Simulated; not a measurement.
# As8Pa4, LDA: a self-consistent calculation at fixed positions

Program: an electronic-structure code (development build), plane waves with its own PAW datasets. The cell is a known structure type with other elements put in, at an estimated volume, with no exact symmetry. It was generated, and needn't be a real material.

## Input

Lengths are in Å, energies in eV and positions fractional. Keys for the starting density, mixing and convergence are left out.

```yaml
crystal:
  lattice:
    - [8.08625551, 0.16770394, -0.22666671]
    - [0.08385197, 4.05408224, -0.08417426]
    - [-0.23212255, -0.17240037, 8.07841267]
  atoms:
    - { symbol: As, position: [0.999894, 0.467079, 0.326309] }
    - { symbol: As, position: [0.475864, 0.529778, 0.354888] }
    - { symbol: As, position: [0.250959, 0.062676, 0.658224] }
    - { symbol: As, position: [0.738504, 0.017749, 0.690562] }
    - { symbol: As, position: [0.008787, 0.023272, 0.002329] }
    - { symbol: As, position: [0.499986, 0.009077, 0.005091] }
    - { symbol: As, position: [0.244245, 0.526419, 0.011475] }
    - { symbol: As, position: [0.756635, 0.505502, 0.995662] }
    - { symbol: Pa, position: [0.022602, 0.518312, 0.743175] }
    - { symbol: Pa, position: [0.492297, 0.460635, 0.724207] }
    - { symbol: Pa, position: [0.245857, 0.011169, 0.271872] }
    - { symbol: Pa, position: [0.791659, 0.00647, 0.273469] }
kpoints:
  mp_grid: { grid: [3, 5, 3], shift: [0.5, 0.5, 0.0] }
magnetization:
  spin_polarized: false
scf:
  occupations: { method: fermi_dirac, width: 0.1496 }
  lower_state_search: "off"
hamiltonian:
  pseudopotentials: { kind: paw }
  xc: lda
basis:
  ecutwfc: 420
```

## Result

- Free energy: -91312.9755 eV per cell, -7609.4146 eV per atom (its zero depends on the PAW datasets)
- Energy extrapolated to zero smearing: -91312.5988 eV per cell
- Valence electrons: 172
- k-points at the start of the run: 23
- Spin: not polarised

Electrons near each atom are the smooth valence density's integral over a sphere (radii in Å: As 1.40, Pa 1.40). The spheres may overlap, only waves up to 11 Å⁻¹ are summed, and the values aren't ionic charges.

| Atom | Electrons |
|---|---|
| As 1 | 14.51 |
| As 2 | 14.18 |
| As 3 | 14.42 |
| As 4 | 14.21 |
| As 5 | 14.29 |
| As 6 | 14.04 |
| As 7 | 14.26 |
| As 8 | 14.10 |
| Pa 9 | 9.79 |
| Pa 10 | 9.82 |
| Pa 11 | 9.85 |
| Pa 12 | 9.78 |

Long-wave Fourier components of the smooth valence density, as its integral over the cell times exp(-iG·r), in electrons:

| h k l | d, Å | Re | Im |
|---|---|---|---|
| 1 0 0 | 8.072 | 3.16 | -5.44 |
| 0 0 1 | 8.064 | 22.8 | 0.07 |
| 1 0 -1 | 5.870 | 6.77 | 7.91 |
| 1 0 1 | 5.553 | 1.42 | -1.78 |
| 0 1 0 | 4.049 | -0.27 | -7.95 |
| 2 0 0 | 4.036 | 0.26 | 2.72 |
| 0 0 2 | 4.032 | -3.98 | 1.26 |
| 2 0 -1 | 3.692 | -9.33 | 11.4 |
| 1 0 -2 | 3.690 | -0.81 | -3.80 |
| 0 1 -1 | 3.678 | -3.05 | -9.95 |
| 1 1 0 | 3.678 | -1.78 | -0.33 |
| 1 -1 0 | 3.563 | 1.32 | 5.59 |
| 0 1 1 | 3.561 | 6.27 | 16.3 |
| 2 0 1 | 3.531 | 6.69 | -18.1 |

This state isn't known to be the ground state.
